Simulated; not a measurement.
# Cu2O4Rb2, PBE: a self-consistent calculation at fixed positions

Program: an electronic-structure code (development build), plane waves with its own PAW datasets. The cell is strained, with displaced atoms. It was generated, and needn't be a real material.

## Input

Lengths are in Å, energies in eV and positions fractional. Keys for the starting density, mixing and convergence are left out.

```yaml
crystal:
  lattice:
    - [4.811054, 0.113179, -0.045084]
    - [2.263225, -6.095185, 0.050174]
    - [0.051215, 0.065699, -5.569391]
  atoms:
    - { symbol: Cu, position: [0.999525, 0.003801, 0.745366] }
    - { symbol: Cu, position: [0.995827, 0.997324, 0.243501] }
    - { symbol: O, position: [0.094489, 0.789406, 0.992255] }
    - { symbol: O, position: [0.903921, 0.196672, 0.492661] }
    - { symbol: O, position: [0.891681, 0.211682, 0.000122] }
    - { symbol: O, position: [0.112882, 0.797331, 0.503859] }
    - { symbol: Rb, position: [0.307651, 0.382542, 0.752194] }
    - { symbol: Rb, position: [0.683822, 0.615385, 0.259309] }
kpoints:
  mp_grid: { grid: [4, 3, 3], shift: [0.0, 0.0, 0.0] }
magnetization:
  spin_polarized: false
scf:
  occupations: { method: fermi_dirac, width: 0.0102 }
  lower_state_search: "off"
hamiltonian:
  pseudopotentials: { kind: paw }
  xc: pbe
basis:
  ecutwfc: 420
```

## Result

- Free energy: -22052.6679 eV per cell, -2756.5835 eV per atom (its zero depends on the PAW datasets)
- Energy extrapolated to zero smearing: -22052.6679 eV per cell
- Valence electrons: 80
- k-points at the start of the run: 19
- Spin: not polarised

Electrons near each atom are the smooth valence density's integral over a sphere (radii in Å: Cu 1.40, O 0.95, Rb 1.40). The spheres may overlap, only waves up to 11 Å⁻¹ are summed, and the values aren't ionic charges.

| Atom | Electrons |
|---|---|
| Cu 1 | 19.51 |
| Cu 2 | 19.44 |
| O 3 | 5.56 |
| O 4 | 5.59 |
| O 5 | 5.56 |
| O 6 | 5.57 |
| Rb 7 | 7.48 |
| Rb 8 | 7.47 |

Long-wave Fourier components of the smooth valence density, as the integral over the cell of the density times exp(-iG·r), in electrons:

| h k l | d, Å | Re | Im |
|---|---|---|---|
| 0 1 0 | 6.146 | 30.7 | -0.13 |
| 0 0 1 | 5.568 | -0.08 | 0.17 |
| 1 0 0 | 4.548 | 45.6 | 0.28 |
| 1 1 0 | 4.408 | 45.8 | 0.26 |
| 0 1 -1 | 4.174 | -8.15 | -0.40 |
| 0 1 1 | 4.080 | 7.34 | -0.26 |
| 1 0 1 | 3.567 | 10.5 | 0.80 |
| 1 0 -1 | 3.480 | -9.49 | 0.10 |
| 1 1 1 | 3.469 | -9.00 | 0.74 |
| 1 1 -1 | 3.442 | 8.36 | 1.15 |
| 1 -1 0 | 3.192 | 30.9 | 0.75 |
| 0 2 0 | 3.073 | 14.3 | -0.42 |
| 1 2 0 | 3.049 | 29.9 | 0.40 |
| 1 -1 1 | 2.805 | -3.53 | -0.35 |

This state isn't known to be the ground state.
